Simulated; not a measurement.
# Ni4Sb3Ir, PBE: a self-consistent calculation at fixed positions

Program: an electronic-structure code (development build), plane waves with its own PAW datasets. The cell is a crystal's, with a point defect. It was generated, and needn't be a real material.

## Input

Lengths are in Å, energies in eV and positions fractional. Keys for the starting density, mixing and convergence are left out.

```yaml
crystal:
  lattice:
    - [3.810537, -0.007991, -4.870858]
    - [-1.913649, 3.35318, -0.00112]
    - [3.800052, -0.017416, 4.862814]
  atoms:
    - { symbol: Ni, position: [0.007398, 0.053852, 0.018426] }
    - { symbol: Ni, position: [0.49387, 0.976414, 0.507394] }
    - { symbol: Ni, position: [0.251891, 0.999565, 0.736331] }
    - { symbol: Ni, position: [0.71863, 0.975202, 0.232801] }
    - { symbol: Sb, position: [0.039469, 0.649266, 0.296078] }
    - { symbol: Sb, position: [0.551879, 0.675059, 0.787665] }
    - { symbol: Ir, position: [0.487954, 0.356343, 0.209259] }
    - { symbol: Sb, position: [0.958376, 0.357289, 0.710546] }
kpoints:
  mp_grid: { grid: [4, 5, 4], shift: [0.0, 0.0, 0.0] }
magnetization:
  spin_polarized: false
scf:
  occupations: { method: fermi_dirac, width: 0.0138 }
  lower_state_search: "off"
hamiltonian:
  pseudopotentials: { kind: paw }
  xc: pbe
basis:
  ecutwfc: 420
```

## Result

- Free energy: -54746.7306 eV per cell, -6843.3413 eV per atom (its zero depends on the PAW datasets)
- Energy extrapolated to zero smearing: -54746.7280 eV per cell
- Valence electrons: 134
- k-points at the start of the run: 42
- Spin: not polarised

Electrons near each atom are the smooth valence density's integral over a sphere (radii in Å: Ni 1.38, Sb 1.40, Ir 1.40). The spheres may overlap, only waves up to 11 Å⁻¹ are summed, and the values aren't ionic charges.

| Atom | Electrons |
|---|---|
| Ni 1 | 18.18 |
| Ni 2 | 18.25 |
| Ni 3 | 18.20 |
| Ni 4 | 18.36 |
| Sb 5 | 13.40 |
| Sb 6 | 13.41 |
| Ir 7 | 16.00 |
| Sb 8 | 13.33 |

Long-wave Fourier components of the smooth valence density, as its integral over the cell times exp(-iG·r), in electrons:

| h k l | d, Å | Re | Im |
|---|---|---|---|
| 1 0 0 | 5.468 | -5.44 | 1.31 |
| 0 0 1 | 5.454 | 0.22 | -2.74 |
| 1 0 -1 | 4.867 | -1.67 | 0.96 |
| 0 1 -1 | 3.589 | 0.46 | -8.82 |
| 1 -1 0 | 3.588 | -2.19 | 3.93 |
| 0 1 0 | 3.347 | 33.2 | -0.20 |
| 1 -1 1 | 3.317 | 38.3 | 2.42 |
| 1 0 1 | 3.299 | 37.9 | 5.27 |
| 2 0 -1 | 2.915 | 7.02 | 0.96 |
| 1 0 -2 | 2.908 | 2.77 | -3.11 |
| 1 1 -1 | 2.760 | -26.9 | 1.31 |
| 1 -1 -1 | 2.755 | 27.1 | 7.15 |
| 2 -1 0 | 2.742 | -29.1 | 1.66 |
| 0 1 -2 | 2.740 | 29.9 | 3.70 |

This state isn't known to be the ground state.
